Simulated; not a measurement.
# Pr2Ge3Zn6, r2SCAN: a self-consistent calculation at fixed positions

Program: an electronic-structure code (development build), plane waves with its own PAW datasets. The cell is strained, with displaced atoms. It was generated, and needn't be a real material.

## Input

Lengths are in Å, energies in eV and positions fractional. Keys for the starting density, mixing and convergence are left out.

```yaml
crystal:
  lattice:
    - [7.590229, -0.005509, -0.020436]
    - [-3.799886, 6.744828, -0.050775]
    - [-0.010942, -0.03771, 4.081756]
  atoms:
    - { symbol: Pr, position: [0.289206, 0.68748, 0.055701] }
    - { symbol: Pr, position: [0.666717, 0.300319, 0.969651] }
    - { symbol: Ge, position: [0.426857, 0.043998, 0.506633] }
    - { symbol: Ge, position: [0.607737, 0.652411, 0.585554] }
    - { symbol: Ge, position: [0.963346, 0.369812, 0.466277] }
    - { symbol: Zn, position: [0.719595, 0.999508, 0.550607] }
    - { symbol: Zn, position: [0.291795, 0.318401, 0.495116] }
    - { symbol: Zn, position: [0.996735, 0.768545, 0.433137] }
    - { symbol: Zn, position: [0.109819, 0.984185, 0.969625] }
    - { symbol: Zn, position: [0.796132, 0.842301, 0.027467] }
    - { symbol: Zn, position: [0.008345, 0.153672, 0.036121] }
kpoints:
  mp_grid: { grid: [3, 3, 5], shift: [0.5, 0.5, 0.0] }
magnetization:
  spin_polarized: false
scf:
  occupations: { method: cold, width: 0.0431 }
  lower_state_search: standard
hamiltonian:
  pseudopotentials: { kind: paw }
  xc: r2scan
basis:
  ecutwfc: 500
```

## Result

- Free energy: -46756.6169 eV per cell, -4250.6015 eV per atom (its zero depends on the PAW datasets)
- Energy extrapolated to zero smearing: -46756.6150 eV per cell
- Valence electrons: 140
- k-points at the start of the run: 23
- Spin: not polarised

Electrons near each atom are the smooth valence density's integral over a sphere (radii in Å: Pr 1.40, Ge 1.40, Zn 1.40). The spheres may overlap, only waves up to 11 Å⁻¹ are summed, and the values aren't ionic charges.

| Atom | Electrons |
|---|---|
| Pr 1 | 10.37 |
| Pr 2 | 10.48 |
| Ge 3 | 13.13 |
| Ge 4 | 13.17 |
| Ge 5 | 13.13 |
| Zn 6 | 11.55 |
| Zn 7 | 11.21 |
| Zn 8 | 11.32 |
| Zn 9 | 12.28 |
| Zn 10 | 12.07 |
| Zn 11 | 12.23 |

Long-wave Fourier components of the smooth valence density, as the integral over the cell of the density times exp(-iG·r), in electrons:

| h k l | d, Å | Re | Im |
|---|---|---|---|
| 0 1 0 | 6.741 | 19.8 | -0.49 |
| 1 -1 0 | 6.618 | 11.8 | 6.24 |
| 1 0 0 | 6.610 | 11.8 | 7.53 |
| 0 0 1 | 4.081 | -16.0 | -0.59 |
| 1 -2 0 | 3.870 | -0.24 | -19.5 |
| 1 1 0 | 3.865 | -3.77 | -1.15 |
| 2 -1 0 | 3.795 | -4.55 | 6.32 |
| 0 1 -1 | 3.520 | 10.5 | 2.08 |
| 1 0 -1 | 3.494 | 22.4 | 11.1 |
| 1 -1 1 | 3.481 | 9.31 | 4.05 |
| 1 -1 -1 | 3.467 | 10.9 | -5.63 |
| 0 1 1 | 3.463 | 11.2 | 5.16 |
| 1 0 1 | 3.452 | 9.19 | -13.4 |
| 0 2 0 | 3.371 | -8.77 | 4.92 |

This state isn't known to be the ground state. Spin polarisation was switched off, and a magnetic state may lie much lower.
